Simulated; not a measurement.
# B2V2, HSE06: a self-consistent calculation at fixed positions

Program: an electronic-structure code (development build), plane waves with its own PAW datasets. The cell is strained, with displaced atoms. It was generated, and needn't be a real material.

## Input

Lengths are in Å, energies in eV and positions fractional. Keys for the starting density, mixing and convergence are left out.

```yaml
crystal:
  lattice:
    - [3.022209, 0.008312, -0.053095]
    - [1.500152, -3.905634, -0.0402]
    - [0.05104, -0.00996, -2.914081]
  atoms:
    - { symbol: B, position: [0.43746, 0.111724, 0.756913], spin: 0.0 }
    - { symbol: B, position: [0.58594, 0.862063, 0.270924], spin: 0.0 }
    - { symbol: V, position: [0.172182, 0.705268, 0.726443], spin: 2.0 }
    - { symbol: V, position: [0.87814, 0.288798, 0.271536], spin: 2.0 }
kpoints:
  mp_grid: { grid: [4, 3, 4], shift: [0, 0, 0] }
magnetization:
  spin_polarized: true
scf:
  occupations: { method: fermi_dirac }
hamiltonian:
  pseudopotentials: { kind: paw }
  xc: hse06
basis:
  ecutwfc: 420
```

## Result

The hybrid ran on the mesh above. Its free energy and density were then corrected to a 6×5×6 mesh, by adding the change that a PBE run showed between the two meshes.

- Free energy: -6137.4754 eV per cell, -1534.3689 eV per atom (its zero depends on the PAW datasets)
- Valence electrons: 32
- k-points at the start of the run: 26
- Spin: collinear, with every site's spin moment under 0.01 μB

Electrons near each atom are the smooth valence density's integral over a sphere (radii in Å: B 1.15, V 1.40). The spheres may overlap, only waves up to 11 Å⁻¹ are summed, and the values aren't ionic charges.

| Atom | Electrons |
|---|---|
| B 1 | 3.55 |
| B 2 | 3.58 |
| V 3 | 13.09 |
| V 4 | 13.01 |

Long-wave Fourier components of the smooth valence density, as the integral over the cell of the density times exp(-iG·r), in electrons:

| h k l | d, Å | Re | Im |
|---|---|---|---|
| 0 1 0 | 3.910 | -2.40 | 0.14 |
| 0 0 1 | 2.913 | -2.48 | 0.00 |
| 1 0 0 | 2.823 | 7.18 | -1.37 |
| 1 1 0 | 2.812 | 7.21 | -1.40 |
| 0 1 1 | 2.344 | -11.1 | -0.32 |
| 0 1 -1 | 2.328 | 11.9 | -0.08 |
| 1 1 1 | 2.060 | -10.3 | 1.37 |
| 1 0 1 | 2.059 | 8.70 | -1.33 |
| 1 0 -1 | 1.997 | -10.1 | 1.57 |
| 1 1 -1 | 1.988 | 7.97 | -1.07 |
| 1 -1 0 | 1.979 | -10.4 | 1.85 |
| 1 2 0 | 1.968 | -10.5 | 1.16 |
| 0 2 0 | 1.955 | -9.37 | -0.35 |
| 1 2 1 | 1.652 | -2.55 | 0.25 |

This state isn't known to be the ground state.
